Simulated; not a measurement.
# Fe2F4Cl, r2SCAN: a self-consistent calculation at fixed positions

Program: an electronic-structure code (development build), plane waves with its own PAW datasets. The cell is a crystal's, with a point defect. It was generated, and needn't be a real material.

## Input

Lengths are in Å, energies in eV and positions fractional. Keys for the starting density, mixing and convergence are left out.

```yaml
crystal:
  lattice:
    - [5.104656, 0.065842, 0.064046]
    - [0.065842, 5.406257, 0.076727]
    - [0.045154, 0.054094, 3.778251]
  atoms:
    - { symbol: Fe, position: [0.001589, 0.020821, 0.008598] }
    - { symbol: Fe, position: [0.492234, 0.507626, 0.509165] }
    - { symbol: F, position: [0.313267, 0.29965, 0.001783] }
    - { symbol: F, position: [0.199744, 0.802937, 0.518327] }
    - { symbol: F, position: [0.683475, 0.702354, 0.008821] }
    - { symbol: F, position: [0.809538, 0.215573, 0.482637] }
    - { symbol: Cl, position: [0.469822, 0.019651, 0.780095] }
kpoints:
  mp_grid: { grid: [4, 4, 5], shift: [0.5, 0.0, 0.5] }
magnetization:
  spin_polarized: false
scf:
  occupations: { method: fermi_dirac }
  lower_state_search: "off"
hamiltonian:
  pseudopotentials: { kind: paw }
  xc: r2scan
basis:
  ecutwfc: 500
```

## Result

- Free energy: -13283.7945 eV per cell, -1897.6849 eV per atom (its zero depends on the PAW datasets)
- Energy extrapolated to zero smearing: -13283.7077 eV per cell
- Valence electrons: 67
- k-points at the start of the run: 40
- Spin: not polarised

Electrons near each atom are the smooth valence density's integral over a sphere (radii in Å: Fe 1.40, F 0.96, Cl 1.28). The spheres may overlap, only waves up to 11 Å⁻¹ are summed, and the values aren't ionic charges.

| Atom | Electrons |
|---|---|
| Fe 1 | 14.73 |
| Fe 2 | 14.76 |
| F 3 | 6.68 |
| F 4 | 6.68 |
| F 5 | 6.65 |
| F 6 | 6.67 |
| Cl 7 | 6.30 |

Long-wave Fourier components of the smooth valence density, as its integral over the cell times exp(-iG·r), in electrons:

| h k l | d, Å | Re | Im |
|---|---|---|---|
| 0 1 0 | 5.403 | 5.05 | -1.97 |
| 1 0 0 | 5.102 | -6.03 | -1.96 |
| 0 0 1 | 3.776 | 0.81 | 3.96 |
| 1 1 0 | 3.756 | 23.3 | -3.18 |
| 1 -1 0 | 3.665 | 22.4 | 1.23 |
| 0 1 1 | 3.137 | 16.7 | 0.61 |
| 1 0 1 | 3.071 | 16.1 | -4.06 |
| 0 1 -1 | 3.055 | 17.7 | -4.13 |
| 1 0 -1 | 3.001 | 11.9 | 4.78 |
| 1 1 1 | 2.714 | -18.7 | -3.27 |
| 0 2 0 | 2.702 | 6.76 | -3.46 |
| 1 -1 -1 | 2.632 | 16.0 | 3.37 |
| 1 -1 1 | 2.628 | 19.1 | -2.32 |
| 1 1 -1 | 2.615 | -17.9 | 1.55 |

This state isn't known to be the ground state.
